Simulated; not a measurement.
# Ru4Ge4Rh2, a composed functional: a self-consistent calculation at fixed positions

Program: an electronic-structure code (development build), plane waves with its own PAW datasets. The cell is a slab in vacuum. It was generated, and needn't be a real material.

## Input

Lengths are in Å, energies in eV and positions fractional. Keys for the starting density, mixing and convergence are left out.

```yaml
crystal:
  lattice:
    - [4.027535, 0.0, 0.0]
    - [-2.018519, 5.089275, 0.0]
    - [0.0, 0.0, 19.05394]
  atoms:
    - { symbol: Ru, position: [0.789243, 0.588637, 0.048095] }
    - { symbol: Ru, position: [0.954023, 0.879581, 0.242776] }
    - { symbol: Ru, position: [0.352082, 0.731677, 0.142817] }
    - { symbol: Ru, position: [0.509118, 0.025828, 0.342374] }
    - { symbol: Ge, position: [0.760515, 0.499433, 0.171072] }
    - { symbol: Ge, position: [0.907744, 0.822379, 0.364748] }
    - { symbol: Ge, position: [0.41345, 0.802825, 0.023325] }
    - { symbol: Ge, position: [0.549054, 0.094721, 0.221658] }
    - { symbol: Rh, position: [0.071806, 0.158616, 0.100367] }
    - { symbol: Rh, position: [0.235479, 0.462942, 0.291862] }
kpoints:
  mp_grid: { grid: [5, 4, 1], shift: [0.0, 0.5, 0.0] }
magnetization:
  spin_polarized: false
scf:
  occupations: { method: fermi_dirac }
  lower_state_search: "off"
hamiltonian:
  pseudopotentials: { kind: paw }
  xc: { exchange: r2scan, correlation: pbesol }
basis:
  ecutwfc: 500
```

## Result

- Free energy: -53665.3359 eV per cell, -5366.5336 eV per atom (its zero depends on the PAW datasets)
- Energy extrapolated to zero smearing: -53665.1299 eV per cell
- Valence electrons: 154
- k-points at the start of the run: 10
- Spin: not polarised

Electrons near each atom are the smooth valence density's integral over a sphere (radii in Å: Ru 1.40, Ge 1.40, Rh 1.40). The spheres may overlap, only waves up to 11 Å⁻¹ are summed, and the values aren't ionic charges.

| Atom | Electrons |
|---|---|
| Ru 1 | 15.20 |
| Ru 2 | 15.50 |
| Ru 3 | 15.48 |
| Ru 4 | 15.25 |
| Ge 5 | 13.72 |
| Ge 6 | 13.33 |
| Ge 7 | 13.30 |
| Ge 8 | 13.85 |
| Rh 9 | 15.90 |
| Rh 10 | 15.88 |

Long-wave Fourier components of the smooth valence density, as its integral over the cell times exp(-iG·r), in electrons:

| h k l | d, Å | Re | Im |
|---|---|---|---|
| 0 0 1 | 19.054 | 39.8 | -110 |
| 0 0 2 | 9.527 | -29.9 | -24.6 |
| 0 0 3 | 6.351 | 16.8 | -9.87 |
| 0 1 0 | 5.089 | 11.0 | 27.3 |
| 0 1 1 | 4.917 | 0.56 | -0.38 |
| 0 1 -1 | 4.917 | -24.3 | 21.2 |
| 0 0 4 | 4.763 | -5.05 | -25.0 |
| 0 1 2 | 4.489 | -8.65 | 24.0 |
| 0 1 -2 | 4.489 | -8.41 | -5.27 |
| 0 1 3 | 3.971 | 16.9 | 14.9 |
| 0 1 -3 | 3.971 | -0.88 | 10.1 |
| 0 0 5 | 3.811 | 0.97 | 0.81 |
| 1 -1 0 | 3.746 | -3.56 | -2.82 |
| 1 0 0 | 3.744 | -1.79 | 2.13 |

This state isn't known to be the ground state.
